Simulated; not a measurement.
# ScHg, HSE06: a self-consistent calculation at fixed positions

Program: an electronic-structure code (development build), plane waves with its own PAW datasets. The cell is a known structure type with other elements put in, at an estimated volume. It was generated, and needn't be a real material.

## Input

Lengths are in Å, energies in eV and positions fractional. Keys for the starting density, mixing and convergence are left out.

```yaml
crystal:
  lattice:
    - [3.566658, 0.0, 0.0]
    - [0.0, 3.566658, 0.0]
    - [0.0, 0.0, 3.566658]
  atoms:
    - { symbol: Sc, position: [0.5, 0.5, 0.5] }
    - { symbol: Hg, position: [0.0, 0.0, 0.0] }
kpoints:
  mp_grid: { grid: [3, 3, 3], shift: [0, 0, 0] }
magnetization:
  spin_polarized: false
scf:
  occupations: { method: fermi_dirac }
hamiltonian:
  pseudopotentials: { kind: paw }
  xc: hse06
basis:
  ecutwfc: 420
```

## Result

The hybrid ran on the mesh above. Its free energy and density were then corrected to a 5×5×5 mesh, by adding the change that a PBE run showed between the two meshes.

- Free energy: -15953.6155 eV per cell, -7976.8077 eV per atom (its zero depends on the PAW datasets)
- Valence electrons: 31
- k-points at the start of the run: 4
- Spin: not polarised

Electrons near each atom are the smooth valence density's integral over a sphere (radii in Å: Sc 1.40, Hg 1.40). The spheres may overlap, only waves up to 11 Å⁻¹ are summed, and the values aren't ionic charges.

| Atom | Electrons |
|---|---|
| Sc 1 | 9.28 |
| Hg 2 | 18.68 |

Long-wave Fourier components of the smooth valence density, as its integral over the cell times exp(-iG·r), in electrons:

| h k l | d, Å | Re | Im |
|---|---|---|---|
| 0 0 1 | 3.567 | 7.14 | 0.00 |
| 0 1 0 | 3.567 | 7.14 | 0.00 |
| 1 0 0 | 3.567 | 7.14 | 0.00 |
| 0 1 1 | 2.522 | 15.8 | 0.00 |
| 0 1 -1 | 2.522 | 15.8 | 0.00 |
| 1 0 1 | 2.522 | 15.8 | 0.00 |
| 1 0 -1 | 2.522 | 15.8 | 0.00 |
| 1 1 0 | 2.522 | 15.8 | 0.00 |
| 1 -1 0 | 2.522 | 15.8 | 0.00 |
| 1 1 1 | 2.059 | 3.76 | 0.00 |
| 1 1 -1 | 2.059 | 3.76 | 0.00 |
| 1 -1 1 | 2.059 | 3.76 | 0.00 |
| 1 -1 -1 | 2.059 | 3.76 | 0.00 |
| 0 0 2 | 1.783 | 9.72 | 0.00 |

This state isn't known to be the ground state.
